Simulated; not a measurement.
# Ta4Te8Ga, a composed functional: a self-consistent calculation at fixed positions

Program: an electronic-structure code (development build), plane waves with its own PAW datasets. The cell is a known structure type with other elements put in, then strained and with its atoms displaced. It was generated, and needn't be a real material.

## Input

Lengths are in Å, energies in eV and positions fractional. Keys for the starting density, mixing and convergence are left out.

```yaml
crystal:
  lattice:
    - [-0.017497, 5.596689, 5.546345]
    - [5.551133, 0.092077, 5.436771]
    - [5.636228, 5.572212, 0.006981]
  atoms:
    - { symbol: Ta, position: [0.594855, 0.639026, 0.599368] }
    - { symbol: Ta, position: [0.133063, 0.6291, 0.619813] }
    - { symbol: Ta, position: [0.595267, 0.602545, 0.155971] }
    - { symbol: Ta, position: [0.596119, 0.202118, 0.614433] }
    - { symbol: Te, position: [0.838388, 0.918791, 0.878033] }
    - { symbol: Te, position: [0.382235, 0.927442, 0.889076] }
    - { symbol: Te, position: [0.894093, 0.872603, 0.388455] }
    - { symbol: Te, position: [0.890351, 0.390195, 0.83006] }
    - { symbol: Te, position: [0.385052, 0.346859, 0.37556] }
    - { symbol: Te, position: [0.882719, 0.369122, 0.389247] }
    - { symbol: Te, position: [0.331802, 0.393264, 0.920937] }
    - { symbol: Te, position: [0.37094, 0.912602, 0.392028] }
    - { symbol: Ga, position: [0.024754, 0.013541, 0.983848] }
kpoints:
  mp_grid: { grid: [3, 3, 3], shift: [0.0, 0.0, 0.5] }
magnetization:
  spin_polarized: false
scf:
  occupations: { method: fermi_dirac }
  lower_state_search: "off"
hamiltonian:
  pseudopotentials: { kind: paw }
  xc:
    exchange: { pbe: { weight: 1.0, kappa: 0.606, mu: 0.2751 } }
    correlation: lda
basis:
  ecutwfc: 420
```

## Result

- Free energy: -100803.0198 eV per cell, -7754.0784 eV per atom (its zero depends on the PAW datasets)
- Energy extrapolated to zero smearing: -100802.8706 eV per cell
- Valence electrons: 193
- k-points at the start of the run: 14
- Spin: not polarised

Electrons near each atom are the smooth valence density's integral over a sphere (radii in Å: Ta 1.40, Te 1.40, Ga 1.40). The spheres may overlap, only waves up to 11 Å⁻¹ are summed, and the values aren't ionic charges.

| Atom | Electrons |
|---|---|
| Ta 1 | 11.26 |
| Ta 2 | 11.19 |
| Ta 3 | 11.11 |
| Ta 4 | 11.38 |
| Te 5 | 14.31 |
| Te 6 | 14.44 |
| Te 7 | 14.37 |
| Te 8 | 14.42 |
| Te 9 | 14.42 |
| Te 10 | 14.37 |
| Te 11 | 14.27 |
| Te 12 | 14.40 |
| Ga 13 | 12.55 |

Long-wave Fourier components of the smooth valence density, as its integral over the cell times exp(-iG·r), in electrons:

| h k l | d, Å | Re | Im |
|---|---|---|---|
| 1 0 0 | 6.459 | -6.08 | 6.38 |
| 1 1 1 | 6.431 | -6.07 | -11.5 |
| 0 0 1 | 6.418 | -9.83 | 14.1 |
| 0 1 0 | 6.289 | -1.31 | 2.37 |
| 0 1 1 | 5.601 | 16.6 | -0.47 |
| 1 0 1 | 5.537 | 7.95 | 0.17 |
| 1 1 0 | 5.486 | 7.38 | -1.34 |
| 1 1 2 | 3.963 | 8.69 | -6.19 |
| 1 0 -1 | 3.957 | 11.0 | -11.2 |
| 2 1 1 | 3.939 | 10.8 | -4.16 |
| 1 -1 0 | 3.914 | 9.77 | -2.69 |
| 1 2 1 | 3.883 | 10.6 | -3.40 |
| 0 1 -1 | 3.856 | 11.5 | -2.36 |
| 0 1 2 | 3.390 | 26.6 | 23.3 |

This state isn't known to be the ground state.
